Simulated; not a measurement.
# Ce2C4Co2, a composed functional: a self-consistent calculation at fixed positions

Program: an electronic-structure code (development build), plane waves with its own PAW datasets. The cell matches entry 1539820 of the Crystallography Open Database, at 0.971 times its volume per atom.

## Input

Lengths are in Å, energies in eV and positions fractional. Keys for the starting density, mixing and convergence are left out.

```yaml
crystal:
  lattice:
    - [3.69107397, 2.66653482, 0.0]
    - [3.69107397, -2.66653482, 0.0]
    - [1.0938947, 0.0, -5.22251071]
  atoms:
    - { symbol: Ce, position: [0.073, 0.927, 0.0] }
    - { symbol: Ce, position: [0.927, 0.073, 0.5] }
    - { symbol: C, position: [0.593, 0.963, 0.172] }
    - { symbol: C, position: [0.963, 0.593, 0.672] }
    - { symbol: Co, position: [0.7654, 0.6224, 0.9425] }
    - { symbol: Co, position: [0.6224, 0.7654, 0.4425] }
    - { symbol: C, position: [0.853, 0.997, 0.019] }
    - { symbol: C, position: [0.997, 0.853, 0.519] }
kpoints:
  mp_grid: { grid: [4, 4, 4], shift: [0.5, 0.5, 0.5] }
magnetization:
  spin_polarized: false
scf:
  occupations: { method: fermi_dirac }
  lower_state_search: "off"
hamiltonian:
  pseudopotentials: { kind: paw }
  xc: { exchange: b88, correlation: lda }
total_charge: 2
basis:
  ecutwfc: 420
```

## Result

- Free energy: -24528.6755 eV per cell, -3066.0844 eV per atom (its zero depends on the PAW datasets)
- Energy extrapolated to zero smearing: -24528.6150 eV per cell
- Valence electrons: 72
- k-points at the start of the run: 20
- Spin: not polarised

Electrons near each atom are the smooth valence density's integral over a sphere (radii in Å: Ce 1.40, C 1.06, Co 1.39). The spheres may overlap, only waves up to 11 Å⁻¹ are summed, and the values aren't ionic charges.

| Atom | Electrons |
|---|---|
| Ce 1 | 12.85 |
| Ce 2 | 12.85 |
| C 3 | 4.66 |
| C 4 | 4.66 |
| Co 5 | 17.77 |
| Co 6 | 17.77 |
| C 7 | 7.81 |
| C 8 | 7.81 |

Long-wave Fourier components of the smooth valence density, as its integral over the cell times exp(-iG·r), in electrons:

| h k l | d, Å | Re | Im |
|---|---|---|---|
| 0 1 0 | 4.291 | 10.2 | 29.6 |
| 1 0 0 | 4.291 | 10.2 | 29.6 |
| 1 1 0 | 3.613 | -10.1 | -10.8 |
| 0 1 1 | 3.533 | -6.56 | -9.57 |
| 1 0 1 | 3.533 | 6.56 | 9.57 |
| 0 1 -1 | 3.134 | -7.26 | 6.43 |
| 1 0 -1 | 3.134 | 7.26 | -6.43 |
| 1 -1 0 | 2.667 | 20.1 | 0.00 |
| 0 0 2 | 2.611 | 27.4 | 11.2 |
| 1 -1 1 | 2.375 | 8.75 | -16.4 |
| 1 -1 -1 | 2.375 | -8.75 | -16.4 |
| 0 1 2 | 2.362 | -7.00 | 9.22 |
| 1 0 2 | 2.362 | -7.00 | 9.22 |
| 1 1 2 | 2.358 | 9.07 | -16.7 |

This state isn't known to be the ground state.
